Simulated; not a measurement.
# TiO3Ca, r2SCAN: a self-consistent calculation at fixed positions

Program: an electronic-structure code (development build), plane waves with its own PAW datasets. The cell is a known structure type with other elements put in, then strained and with its atoms displaced. It was generated, and needn't be a real material.

## Input

Lengths are in Å, energies in eV and positions fractional. Keys for the starting density, mixing and convergence are left out.

```yaml
crystal:
  lattice:
    - [3.6884, -0.004946, 4.7e-05]
    - [-0.004946, 3.782525, -0.002347]
    - [4.7e-05, -0.002347, 3.753976]
  atoms:
    - { symbol: Ti, position: [0.513525, 0.507531, 0.489362] }
    - { symbol: O, position: [0.536866, 0.51298, 0.987088] }
    - { symbol: O, position: [0.990958, 0.502283, 0.472906] }
    - { symbol: O, position: [0.519723, 0.993606, 0.523115] }
    - { symbol: Ca, position: [0.005471, 0.017926, 0.996758] }
kpoints:
  mp_grid: { grid: [5, 5, 5], shift: [0.5, 0.0, 0.5] }
magnetization:
  spin_polarized: false
scf:
  occupations: { method: fermi_dirac }
  lower_state_search: "off"
hamiltonian:
  pseudopotentials: { kind: paw }
  xc: r2scan
basis:
  ecutwfc: 500
```

## Result

- Free energy: -6040.3761 eV per cell, -1208.0752 eV per atom (its zero depends on the PAW datasets)
- Energy extrapolated to zero smearing: -6040.3761 eV per cell
- Valence electrons: 40
- k-points at the start of the run: 63
- Spin: not polarised

Electrons near each atom are the smooth valence density's integral over a sphere (radii in Å: Ti 1.40, O 0.95, Ca 1.40). The spheres may overlap, only waves up to 11 Å⁻¹ are summed, and the values aren't ionic charges.

| Atom | Electrons |
|---|---|
| Ti 1 | 12.99 |
| O 2 | 5.86 |
| O 3 | 5.89 |
| O 4 | 5.85 |
| Ca 5 | 8.43 |

Long-wave Fourier components of the smooth valence density, as the integral over the cell of the density times exp(-iG·r), in electrons:

| h k l | d, Å | Re | Im |
|---|---|---|---|
| 0 1 0 | 3.783 | -6.88 | 0.35 |
| 0 0 1 | 3.754 | -6.71 | -0.13 |
| 1 0 0 | 3.688 | -6.61 | 2.57 |
| 0 1 -1 | 2.666 | 7.30 | -2.29 |
| 0 1 1 | 2.663 | 7.27 | 0.76 |
| 1 -1 0 | 2.644 | 7.27 | -0.08 |
| 1 1 0 | 2.637 | 6.96 | -2.70 |
| 1 0 1 | 2.631 | 7.24 | -1.61 |
| 1 0 -1 | 2.631 | 7.38 | 0.60 |
| 1 -1 1 | 2.163 | 8.68 | -0.22 |
| 1 -1 -1 | 2.161 | 8.87 | -0.40 |
| 1 1 -1 | 2.159 | 8.70 | -1.14 |
| 1 1 1 | 2.157 | 8.66 | -0.98 |
| 0 2 0 | 1.891 | 16.1 | -1.45 |

This state isn't known to be the ground state.
